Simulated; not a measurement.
# HfMn3N, HSE06: a self-consistent calculation at fixed positions

Program: an electronic-structure code (development build), plane waves with its own PAW datasets. The cell is a known structure type with other elements put in, at an estimated volume. It was generated, and needn't be a real material.

## Input

Lengths are in Å, energies in eV and positions fractional. Keys for the starting density, mixing and convergence are left out.

```yaml
crystal:
  lattice:
    - [3.944818, 0.0, 0.0]
    - [0.0, 3.944818, 0.0]
    - [0.0, 0.0, 3.944818]
  atoms:
    - { symbol: Hf, position: [0.0, 0.0, 0.0] }
    - { symbol: Mn, position: [0.0, 0.5, 0.5], spin: 4.5 }
    - { symbol: Mn, position: [0.5, 0.0, 0.5], spin: -4.5 }
    - { symbol: Mn, position: [0.5, 0.5, 0.0], spin: 4.5 }
    - { symbol: "N", position: [0.5, 0.5, 0.5] }
kpoints:
  mp_grid: { grid: [5, 5, 5], shift: [0, 0, 0] }
magnetization:
  spin_polarized: true
scf:
  occupations: { method: fermi_dirac }
hamiltonian:
  pseudopotentials: { kind: paw }
  xc: hse06
basis:
  ecutwfc: 420
```

## Result

- Free energy: -27799.5869 eV per cell, -5559.9174 eV per atom (its zero depends on the PAW datasets)
- Energy extrapolated to zero smearing: -27799.5592 eV per cell
- Valence electrons: 76
- k-points at the start of the run: 18
- Spin: collinear
- Total spin moment of the cell: about 8.3 μB

Electrons near each atom are the smooth valence density's integral over a sphere (radii in Å: Hf 1.40, Mn 1.40, N 1.02). The spheres may overlap, only waves up to 11 Å⁻¹ are summed, and the values aren't ionic charges. The spin moments are the program's own, from other spheres that don't overlap.

| Atom | Electrons | Spin moment, μB |
|---|---|---|
| Hf 1 | 24.23 | -0.88 |
| Mn 2 | 15.02 | 3.04 |
| Mn 3 | 15.02 | 3.04 |
| Mn 4 | 15.02 | 3.04 |
| N 5 | 5.19 | -0.11 |

Long-wave Fourier components of the smooth valence density, as its integral over the cell times exp(-iG·r), in electrons:

| h k l | d, Å | Re | Im |
|---|---|---|---|
| 0 0 1 | 3.945 | 4.36 | 0.00 |
| 0 1 0 | 3.945 | 4.36 | 0.00 |
| 1 0 0 | 3.945 | 4.36 | 0.00 |
| 0 1 1 | 2.789 | 9.75 | 0.00 |
| 0 1 -1 | 2.789 | 9.75 | 0.00 |
| 1 0 1 | 2.789 | 9.75 | 0.00 |
| 1 0 -1 | 2.789 | 9.75 | 0.00 |
| 1 1 0 | 2.789 | 9.75 | 0.00 |
| 1 -1 0 | 2.789 | 9.75 | 0.00 |
| 1 1 1 | 2.277 | 36.8 | 0.00 |
| 1 1 -1 | 2.277 | 36.8 | 0.00 |
| 1 -1 1 | 2.277 | 36.8 | 0.00 |
| 1 -1 -1 | 2.277 | 36.8 | 0.00 |
| 0 0 2 | 1.972 | 36.2 | 0.00 |

This state isn't known to be the ground state.
